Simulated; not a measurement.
# BaVO3, a composed functional: a self-consistent calculation at fixed positions

Program: an electronic-structure code (development build), plane waves with its own PAW datasets. The cell is a known structure type with other elements put in, at an estimated volume. It was generated, and needn't be a real material.

## Input

Lengths are in Å, energies in eV and positions fractional. Keys for the starting density, mixing and convergence are left out.

```yaml
crystal:
  lattice:
    - [3.985609, 0.0, 0.0]
    - [0.0, 3.985609, 0.0]
    - [0.0, 0.0, 3.985609]
  atoms:
    - { symbol: Ba, position: [0.5, 0.5, 0.5] }
    - { symbol: V, position: [0.0, 0.0, 0.0], spin: 2.0 }
    - { symbol: O, position: [0.0, 0.0, 0.5] }
    - { symbol: O, position: [0.5, 0.0, 0.0] }
    - { symbol: O, position: [0.0, 0.5, 0.0] }
kpoints:
  mp_grid: { grid: [5, 5, 5], shift: [0, 0, 0] }
magnetization:
  spin_polarized: true
scf:
  occupations: { method: fermi_dirac, width: 0.0145 }
hamiltonian:
  pseudopotentials: { kind: paw }
  xc:
    exchange: pbe
    correlation: pbe
    exx: { coeff: 0.34, omega: 0.183 }
basis:
  ecutwfc: 420
```

## Result

- Free energy: -10574.4603 eV per cell, -2114.8921 eV per atom (its zero depends on the PAW datasets)
- Energy extrapolated to zero smearing: -10574.4603 eV per cell
- Valence electrons: 41
- k-points at the start of the run: 10
- Spin: collinear
- Total spin moment of the cell: about 1.0 μB

Electrons near each atom are the smooth valence density's integral over a sphere (radii in Å: Ba 1.40, V 1.40, O 0.95). The spheres may overlap, only waves up to 11 Å⁻¹ are summed, and the values aren't ionic charges. The spin moments are the program's own, from other spheres that don't overlap.

| Atom | Electrons | Spin moment, μB |
|---|---|---|
| Ba 1 | 7.42 | 0.00 |
| V 2 | 12.70 | 0.85 |
| O 3 | 5.74 | -0.01 |
| O 4 | 5.74 | -0.01 |
| O 5 | 5.74 | -0.01 |

Long-wave Fourier components of the smooth valence density, as its integral over the cell times exp(-iG·r), in electrons:

| h k l | d, Å | Re | Im |
|---|---|---|---|
| 0 0 1 | 3.986 | 9.48 | 0.00 |
| 0 1 0 | 3.986 | 9.48 | 0.00 |
| 1 0 0 | 3.986 | 9.48 | 0.00 |
| 0 1 1 | 2.818 | 6.42 | 0.00 |
| 0 1 -1 | 2.818 | 6.31 | 0.00 |
| 1 0 1 | 2.818 | 6.31 | 0.00 |
| 1 0 -1 | 2.818 | 6.42 | 0.00 |
| 1 1 0 | 2.818 | 6.42 | 0.00 |
| 1 -1 0 | 2.818 | 6.31 | 0.00 |
| 1 1 1 | 2.301 | -6.14 | 0.00 |
| 1 1 -1 | 2.301 | -6.14 | 0.00 |
| 1 -1 1 | 2.301 | -6.24 | 0.00 |
| 1 -1 -1 | 2.301 | -6.14 | 0.00 |
| 0 0 2 | 1.993 | 15.5 | 0.00 |

This state isn't known to be the ground state.
